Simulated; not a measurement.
# Zr2B4, HSE06: a self-consistent calculation at fixed positions

Program: an electronic-structure code (development build), plane waves with its own PAW datasets. The cell is a known structure type with other elements put in, at an estimated volume, with no exact symmetry. It was generated, and needn't be a real material.

## Input

Lengths are in Å, energies in eV and positions fractional. Keys for the starting density, mixing and convergence are left out.

```yaml
crystal:
  lattice:
    - [1.62091145, 2.73604185, -3.6402201]
    - [-1.67577461, 2.74368889, -0.01867199]
    - [1.66172684, 2.71154903, 3.63949797]
  atoms:
    - { symbol: Zr, position: [0.017719, 0.956442, 0.02709] }
    - { symbol: Zr, position: [0.516376, 0.960664, 0.516695] }
    - { symbol: B, position: [0.424067, 0.360994, 0.898691] }
    - { symbol: B, position: [0.902161, 0.356386, 0.409859] }
    - { symbol: B, position: [0.102769, 0.62164, 0.589785] }
    - { symbol: B, position: [0.61838, 0.63181, 0.086849] }
kpoints:
  mp_grid: { grid: [3, 4, 3], shift: [0, 0, 0] }
magnetization:
  spin_polarized: false
scf:
  occupations: { method: fermi_dirac, width: 0.0176 }
hamiltonian:
  pseudopotentials: { kind: paw }
  xc: hse06
basis:
  ecutwfc: 420
```

## Result

The hybrid ran on the mesh above. Its free energy and density were then corrected to a 4×6×4 mesh, by adding the change that a PBE run showed between the two meshes.

- Free energy: -9001.8909 eV per cell, -1500.3152 eV per atom (its zero depends on the PAW datasets)
- Valence electrons: 36
- k-points at the start of the run: 19
- Spin: not polarised

Electrons near each atom are the smooth valence density's integral over a sphere (radii in Å: Zr 1.40, B 1.15). The spheres may overlap, only waves up to 11 Å⁻¹ are summed, and the values aren't ionic charges.

| Atom | Electrons |
|---|---|
| Zr 1 | 10.18 |
| Zr 2 | 10.20 |
| B 3 | 3.09 |
| B 4 | 3.16 |
| B 5 | 3.09 |
| B 6 | 3.15 |

Long-wave Fourier components of the smooth valence density, as its integral over the cell times exp(-iG·r), in electrons:

| h k l | d, Å | Re | Im |
|---|---|---|---|
| 0 0 1 | 4.472 | -0.15 | -0.40 |
| 1 0 0 | 4.446 | -0.03 | 0.35 |
| 1 0 -1 | 3.640 | 7.41 | 1.18 |
| 1 1 0 | 2.950 | -0.02 | 0.05 |
| 0 1 1 | 2.926 | 0.15 | -0.20 |
| 0 1 0 | 2.851 | 7.16 | 2.71 |
| 1 0 1 | 2.820 | 8.68 | -2.56 |
| 1 1 1 | 2.733 | 8.23 | 0.18 |
| 1 1 -1 | 2.259 | 9.51 | 2.12 |
| 0 0 2 | 2.236 | 8.53 | -2.00 |
| 1 0 -2 | 2.234 | 0.01 | 0.70 |
| 1 -1 -1 | 2.230 | 9.59 | -2.04 |
| 2 0 -1 | 2.224 | 0.01 | -0.14 |
| 2 0 0 | 2.223 | 8.28 | -1.75 |

This state isn't known to be the ground state.
